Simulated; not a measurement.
# O6NdNbBa2, r2SCAN +U: a self-consistent calculation at fixed positions

Program: an electronic-structure code (development build), plane waves with its own PAW datasets. The cell matches entry 1528499 of the Crystallography Open Database, at 1.043 times its volume per atom.

## Input

Lengths are in Å, energies in eV and positions fractional. Keys for the starting density, mixing and convergence are left out.

```yaml
crystal:
  lattice:
    - [3.072155, 3.065199, 4.329501]
    - [3.072155, -3.065199, 4.329501]
    - [3.092416, 3.065199, -4.329501]
  atoms:
    - { symbol: O, position: [0.292, 0.953, 0.193] }
    - { symbol: O, position: [0.24, 0.515, 0.807] }
    - { symbol: O, position: [0.708, 0.047, 0.807] }
    - { symbol: O, position: [0.76, 0.485, 0.193] }
    - { symbol: Nd, position: [0.0, 0.5, 0.5], spin: 3.0 }
    - { symbol: O, position: [0.276, 0.547, 0.271] }
    - { symbol: O, position: [0.724, 0.453, 0.729] }
    - { symbol: Nb, position: [0.5, 0.5, 0.0], spin: 1.0 }
    - { symbol: Ba, position: [0.7509, 0.9981, 0.2472] }
    - { symbol: Ba, position: [0.2491, 0.0019, 0.7528] }
kpoints:
  mp_grid: { grid: [4, 4, 4], shift: [0.0, 0.0, 0.5] }
magnetization:
  spin_polarized: true
scf:
  occupations: { method: fermi_dirac }
hamiltonian:
  pseudopotentials: { kind: paw }
  xc: r2scan
  hubbard:
    projectors: all-electron-ortho-atomic
    sites:
      - { species: Nb, l: d, u_eff: 1.2 }
      - { species: Nd, l: f, u_eff: 3.81 }
      - { species: O, l: p, u_eff: 1.62 }
    double_counting: amf
basis:
  ecutwfc: 500
```

## Result

- Free energy: -27269.7026 eV per cell, -2726.9703 eV per atom (its zero depends on the PAW datasets)
- Energy extrapolated to zero smearing: -27269.7026 eV per cell
- Valence electrons: 83
- k-points at the start of the run: 32 (the crystal's symmetry wasn't imposed)
- Spin: collinear
- Total spin moment of the cell: about 3.0 μB

Electrons near each atom are the smooth valence density's integral over a sphere (radii in Å: O 0.95, Nd 1.40, Nb 1.40, Ba 1.40). The spheres may overlap, only waves up to 11 Å⁻¹ are summed, and the values aren't ionic charges. The spin moments are the program's own, from other spheres that don't overlap.

| Atom | Electrons | Spin moment, μB |
|---|---|---|
| O 1 | 5.73 | 0.00 |
| O 2 | 5.73 | 0.00 |
| O 3 | 5.73 | 0.00 |
| O 4 | 5.73 | 0.00 |
| Nd 5 | 11.53 | 2.88 |
| O 6 | 5.74 | 0.00 |
| O 7 | 5.74 | 0.00 |
| Nb 8 | 12.09 | 0.00 |
| Ba 9 | 7.32 | 0.00 |
| Ba 10 | 7.32 | 0.00 |

Long-wave Fourier components of the smooth valence density, as its integral over the cell times exp(-iG·r), in electrons:

| h k l | d, Å | Re | Im |
|---|---|---|---|
| 0 0 1 | 5.027 | 6.17 | 0.00 |
| 1 1 0 | 5.016 | 5.13 | 0.00 |
| 0 1 -1 | 5.003 | -3.50 | 0.00 |
| 1 0 0 | 5.003 | -3.50 | 0.00 |
| 0 1 0 | 4.347 | -17.7 | 0.00 |
| 1 0 1 | 4.347 | -17.7 | 0.00 |
| 1 1 -1 | 4.330 | 17.1 | 0.00 |
| 1 1 1 | 3.082 | 11.1 | 0.00 |
| 0 1 -2 | 3.070 | -12.2 | 0.00 |
| 1 0 -1 | 3.070 | -12.2 | 0.00 |
| 1 -1 1 | 3.065 | 11.6 | 0.00 |
| 1 2 -1 | 3.065 | -12.8 | 0.00 |
| 2 1 0 | 3.065 | -12.8 | 0.00 |
| 0 1 1 | 2.626 | 4.87 | 0.00 |

This state isn't known to be the ground state. An open f shell has many self-consistent states, and a run often ends in a higher one.
